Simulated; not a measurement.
# F6KMoCs2, PBE0: a self-consistent calculation at fixed positions

Program: an electronic-structure code (development build), plane waves with its own PAW datasets. The cell is a known structure type with other elements put in, at an estimated volume. It was generated, and needn't be a real material.

## Input

Lengths are in Å, energies in eV and positions fractional. Keys for the starting density, mixing and convergence are left out.

```yaml
crystal:
  lattice:
    - [0.0, 4.507999, 4.507999]
    - [4.507999, 0.0, 4.507999]
    - [4.507999, 4.507999, 0.0]
  atoms:
    - { symbol: F, position: [0.785, 0.215, 0.215] }
    - { symbol: F, position: [0.215, 0.785, 0.215] }
    - { symbol: F, position: [0.215, 0.785, 0.785] }
    - { symbol: F, position: [0.785, 0.215, 0.785] }
    - { symbol: F, position: [0.215, 0.215, 0.785] }
    - { symbol: F, position: [0.785, 0.785, 0.215] }
    - { symbol: K, position: [0.5, 0.5, 0.5] }
    - { symbol: Mo, position: [0.0, 0.0, 0.0] }
    - { symbol: Cs, position: [0.25, 0.25, 0.25] }
    - { symbol: Cs, position: [0.75, 0.75, 0.75] }
kpoints:
  mp_grid: { grid: [2, 2, 2], shift: [0, 0, 0] }
magnetization:
  spin_polarized: false
scf:
  occupations: { method: methfessel_paxton, width: 0.2122 }
hamiltonian:
  pseudopotentials: { kind: paw }
  xc: pbe0
basis:
  ecutwfc: 420
```

## Result

The hybrid ran on the mesh above. Its free energy and density were then corrected to a 4×4×4 mesh, by adding the change that a PBE run showed between the two meshes.

- Free energy: -22702.0672 eV per cell, -2270.2067 eV per atom (its zero depends on the PAW datasets)
- Valence electrons: 83
- k-points at the start of the run: 3
- Spin: not polarised

Electrons near each atom are the smooth valence density's integral over a sphere (radii in Å: F 0.96, K 1.40, Mo 1.40, Cs 1.40). The spheres may overlap, only waves up to 11 Å⁻¹ are summed, and the values aren't ionic charges.

| Atom | Electrons |
|---|---|
| F 1 | 6.80 |
| F 2 | 6.80 |
| F 3 | 6.80 |
| F 4 | 6.80 |
| F 5 | 6.80 |
| F 6 | 6.80 |
| K 7 | 7.90 |
| Mo 8 | 13.61 |
| Cs 9 | 6.70 |
| Cs 10 | 6.70 |

Long-wave Fourier components of the smooth valence density, as its integral over the cell times exp(-iG·r), in electrons:

| h k l | d, Å | Re | Im |
|---|---|---|---|
| 0 0 1 | 5.205 | 12.5 | 0.00 |
| 0 1 0 | 5.205 | 12.5 | 0.00 |
| 1 0 0 | 5.205 | 12.5 | 0.00 |
| 1 1 1 | 5.205 | 12.5 | 0.00 |
| 0 1 1 | 4.508 | 20.4 | 0.00 |
| 1 0 1 | 4.508 | 20.4 | 0.00 |
| 1 1 0 | 4.508 | 20.4 | 0.00 |
| 0 1 -1 | 3.188 | 10.9 | 0.00 |
| 1 0 -1 | 3.188 | 10.9 | 0.00 |
| 1 1 2 | 3.188 | 10.9 | 0.00 |
| 1 -1 0 | 3.188 | 10.9 | 0.00 |
| 1 2 1 | 3.188 | 10.9 | 0.00 |
| 2 1 1 | 3.188 | 10.9 | 0.00 |
| 0 1 2 | 2.718 | 0.45 | 0.00 |

This state isn't known to be the ground state.
